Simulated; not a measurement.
# Cd2S4O8, r2SCAN: a self-consistent calculation at fixed positions

Program: an electronic-structure code (development build), plane waves with its own PAW datasets. The cell is a known structure type with other elements put in, at an estimated volume. It was generated, and needn't be a real material.

## Input

Lengths are in Å, energies in eV and positions fractional. Keys for the starting density, mixing and convergence are left out.

```yaml
crystal:
  lattice:
    - [0.0, 4.633031, 4.633031]
    - [4.633031, 0.0, 4.633031]
    - [4.633031, 4.633031, 0.0]
  atoms:
    - { symbol: Cd, position: [0.0, 0.0, 0.0] }
    - { symbol: Cd, position: [0.25, 0.25, 0.25] }
    - { symbol: S, position: [0.625, 0.625, 0.625] }
    - { symbol: S, position: [0.125, 0.625, 0.625] }
    - { symbol: S, position: [0.625, 0.625, 0.125] }
    - { symbol: S, position: [0.625, 0.125, 0.625] }
    - { symbol: O, position: [0.3912, 0.3912, 0.3912] }
    - { symbol: O, position: [0.4236, 0.8588, 0.8588] }
    - { symbol: O, position: [0.3912, 0.3912, 0.8264] }
    - { symbol: O, position: [0.8588, 0.4236, 0.8588] }
    - { symbol: O, position: [0.8264, 0.3912, 0.3912] }
    - { symbol: O, position: [0.8588, 0.8588, 0.8588] }
    - { symbol: O, position: [0.3912, 0.8264, 0.3912] }
    - { symbol: O, position: [0.8588, 0.8588, 0.4236] }
kpoints:
  mp_grid: { grid: [4, 4, 4], shift: [0.0, 0.0, 0.0] }
magnetization:
  spin_polarized: false
scf:
  occupations: { method: fermi_dirac }
  lower_state_search: "off"
hamiltonian:
  pseudopotentials: { kind: paw }
  xc: r2scan
basis:
  ecutwfc: 500
```

## Result

- Free energy: -24685.3314 eV per cell, -1763.2380 eV per atom (its zero depends on the PAW datasets)
- Energy extrapolated to zero smearing: -24685.2727 eV per cell
- Valence electrons: 112
- k-points at the start of the run: 8
- Spin: not polarised

Electrons near each atom are the smooth valence density's integral over a sphere (radii in Å: Cd 1.40, S 1.32, O 0.95). The spheres may overlap, only waves up to 11 Å⁻¹ are summed, and the values aren't ionic charges.

| Atom | Electrons |
|---|---|
| Cd 1 | 18.58 |
| Cd 2 | 18.58 |
| S 3 | 4.89 |
| S 4 | 4.89 |
| S 5 | 4.89 |
| S 6 | 4.89 |
| O 7 | 5.48 |
| O 8 | 5.48 |
| O 9 | 5.48 |
| O 10 | 5.48 |
| O 11 | 5.48 |
| O 12 | 5.48 |
| O 13 | 5.48 |
| O 14 | 5.48 |

Long-wave Fourier components of the smooth valence density, as its integral over the cell times exp(-iG·r), in electrons:

| h k l | d, Å | Re | Im |
|---|---|---|---|
| 0 0 1 | 5.350 | 6.33 | -6.33 |
| 0 1 0 | 5.350 | 6.33 | -6.33 |
| 1 0 0 | 5.350 | 6.33 | -6.33 |
| 1 1 1 | 5.350 | 6.33 | 6.33 |
| 0 1 -1 | 3.276 | 29.7 | 0.00 |
| 1 0 -1 | 3.276 | 29.7 | 0.00 |
| 1 1 2 | 3.276 | 29.7 | 0.00 |
| 1 -1 0 | 3.276 | 29.7 | 0.00 |
| 1 2 1 | 3.276 | 29.7 | 0.00 |
| 2 1 1 | 3.276 | 29.7 | 0.00 |
| 0 1 2 | 2.794 | 14.6 | 14.6 |
| 0 2 1 | 2.794 | 14.6 | 14.6 |
| 1 0 2 | 2.794 | 14.6 | 14.6 |
| 1 1 -1 | 2.794 | 14.6 | -14.6 |

This state isn't known to be the ground state.
